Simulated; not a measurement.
# Ba6Sn2O2, PBE: a self-consistent calculation at fixed positions

Program: an electronic-structure code (development build), plane waves with its own PAW datasets. The cell is strained, with displaced atoms. It was generated, and needn't be a real material.

## Input

Lengths are in Å, energies in eV and positions fractional. Keys for the starting density, mixing and convergence are left out.

```yaml
crystal:
  lattice:
    - [-0.043385, 7.748107, 0.169958]
    - [7.687353, -0.043385, 0.009448]
    - [3.815303, 3.732177, -5.132736]
  atoms:
    - { symbol: Ba, position: [0.224518, 0.206307, 0.538886] }
    - { symbol: Ba, position: [0.787711, 0.791974, 0.487678] }
    - { symbol: Ba, position: [0.2663, 0.265594, 0.955803] }
    - { symbol: Ba, position: [0.265291, 0.747435, 0.008467] }
    - { symbol: Ba, position: [0.714583, 0.752228, 0.000868] }
    - { symbol: Ba, position: [0.745515, 0.283095, 0.959581] }
    - { symbol: Sn, position: [0.232165, 0.782193, 0.508923] }
    - { symbol: Sn, position: [0.753056, 0.187058, 0.529599] }
    - { symbol: O, position: [0.004275, 0.975935, 0.984496] }
    - { symbol: O, position: [0.542696, 0.534806, 0.964195] }
kpoints:
  mp_grid: { grid: [3, 3, 4], shift: [0.5, 0.0, 0.0] }
magnetization:
  spin_polarized: false
scf:
  occupations: { method: fermi_dirac }
  lower_state_search: "off"
hamiltonian:
  pseudopotentials: { kind: paw }
  xc: pbe
basis:
  ecutwfc: 420
```

## Result

- Free energy: -48888.1662 eV per cell, -4888.8166 eV per atom (its zero depends on the PAW datasets)
- Energy extrapolated to zero smearing: -48888.1439 eV per cell
- Valence electrons: 100
- k-points at the start of the run: 19
- Spin: not polarised

Electrons near each atom are the smooth valence density's integral over a sphere (radii in Å: Ba 1.40, Sn 1.40, O 0.95). The spheres may overlap, only waves up to 11 Å⁻¹ are summed, and the values aren't ionic charges.

| Atom | Electrons |
|---|---|
| Ba 1 | 7.50 |
| Ba 2 | 7.48 |
| Ba 3 | 7.39 |
| Ba 4 | 7.42 |
| Ba 5 | 7.51 |
| Ba 6 | 7.42 |
| Sn 7 | 12.26 |
| Sn 8 | 12.30 |
| O 9 | 5.63 |
| O 10 | 5.67 |

Long-wave Fourier components of the smooth valence density, as the integral over the cell of the density times exp(-iG·r), in electrons:

| h k l | d, Å | Re | Im |
|---|---|---|---|
| 1 0 0 | 6.356 | 1.45 | 1.30 |
| 0 1 0 | 6.198 | 9.00 | 3.12 |
| 0 1 1 | 6.181 | -5.39 | 1.84 |
| 1 0 1 | 6.088 | -7.19 | 0.74 |
| 1 -1 0 | 5.486 | 2.87 | -0.06 |
| 1 1 1 | 5.424 | 0.70 | -4.59 |
| 0 0 1 | 5.218 | 0.97 | 8.82 |
| 2 0 1 | 3.871 | 20.2 | -6.30 |
| 0 2 1 | 3.844 | 16.3 | 2.16 |
| 1 -1 -1 | 3.839 | 18.7 | -1.72 |
| 1 1 0 | 3.825 | 20.0 | -0.10 |
| 1 -1 1 | 3.726 | 18.6 | -0.46 |
| 1 1 2 | 3.699 | 19.9 | -0.52 |
| 2 -1 0 | 3.335 | -6.56 | 0.14 |

This state isn't known to be the ground state.
